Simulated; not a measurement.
# W2Cu2O8, PBE: a self-consistent calculation at fixed positions

Program: an electronic-structure code (development build), plane waves with its own PAW datasets. The cell matches entry 4000809 of the Crystallography Open Database, at 0.996 times its volume per atom.

## Input

Lengths are in Å, energies in eV and positions fractional. Keys for the starting density, mixing and convergence are left out.

```yaml
crystal:
  lattice:
    - [4.7024157, 0.0, 0.0]
    - [0.73006302, 5.78720747, 0.0]
    - [-0.21023034, -0.12535114, 4.87206423]
  atoms:
    - { symbol: W, position: [0.02117, 0.17347, 0.25421] }
    - { symbol: W, position: [0.97883, 0.82653, 0.74579] }
    - { symbol: Cu, position: [0.4953, 0.6601, 0.2453] }
    - { symbol: Cu, position: [0.5047, 0.3399, 0.7547] }
    - { symbol: O, position: [0.249, 0.3519, 0.4239] }
    - { symbol: O, position: [0.751, 0.6481, 0.5761] }
    - { symbol: O, position: [0.2162, 0.8811, 0.4276] }
    - { symbol: O, position: [0.7838, 0.1189, 0.5724] }
    - { symbol: O, position: [0.7362, 0.3801, 0.097] }
    - { symbol: O, position: [0.2638, 0.6199, 0.903] }
    - { symbol: O, position: [0.779, 0.9073, 0.0502] }
    - { symbol: O, position: [0.221, 0.0927, 0.9498] }
kpoints:
  mp_grid: { grid: [4, 3, 4], shift: [0.0, 0.5, 0.0] }
magnetization:
  spin_polarized: true
scf:
  occupations: { method: fermi_dirac }
hamiltonian:
  pseudopotentials: { kind: paw }
  xc: pbe
basis:
  ecutwfc: 420
```

## Result

- Free energy: -38558.5551 eV per cell, -3213.2129 eV per atom (its zero depends on the PAW datasets)
- Energy extrapolated to zero smearing: -38558.5357 eV per cell
- Valence electrons: 114
- k-points at the start of the run: 26 (the crystal's symmetry wasn't imposed)
- Spin: collinear
- Total spin moment of the cell: about 0.0 μB

Electrons near each atom are the smooth valence density's integral over a sphere (radii in Å: W 1.40, Cu 1.40, O 0.95). The spheres may overlap, only waves up to 11 Å⁻¹ are summed, and the values aren't ionic charges. The spin moments are the program's own, from other spheres that don't overlap.

| Atom | Electrons | Spin moment, μB |
|---|---|---|
| W 1 | 13.75 | 0.00 |
| W 2 | 13.75 | 0.00 |
| Cu 3 | 18.84 | -0.57 |
| Cu 4 | 18.84 | 0.57 |
| O 5 | 5.80 | 0.04 |
| O 6 | 5.80 | -0.04 |
| O 7 | 5.78 | -0.05 |
| O 8 | 5.78 | 0.05 |
| O 9 | 5.77 | 0.01 |
| O 10 | 5.77 | -0.01 |
| O 11 | 5.78 | 0.00 |
| O 12 | 5.78 | 0.00 |

Long-wave Fourier components of the smooth valence density, as its integral over the cell times exp(-iG·r), in electrons:

| h k l | d, Å | Re | Im |
|---|---|---|---|
| 0 1 0 | 5.785 | -5.43 | 0.00 |
| 0 0 1 | 4.872 | 0.30 | 0.00 |
| 1 0 0 | 4.662 | -9.85 | 0.00 |
| 1 1 0 | 3.872 | 27.5 | 0.00 |
| 0 1 -1 | 3.775 | -8.07 | 0.00 |
| 0 1 1 | 3.680 | 8.11 | 0.00 |
| 1 0 -1 | 3.437 | 1.04 | 0.00 |
| 1 -1 0 | 3.428 | 28.3 | 0.00 |
| 1 0 1 | 3.304 | -5.31 | 0.00 |
| 1 1 -1 | 3.108 | 41.1 | 0.00 |
| 1 1 1 | 2.960 | -35.3 | 0.00 |
| 0 2 0 | 2.893 | -17.8 | 0.00 |
| 1 -1 -1 | 2.822 | -32.7 | 0.00 |
| 1 -1 1 | 2.786 | 31.2 | 0.00 |

This state isn't known to be the ground state.
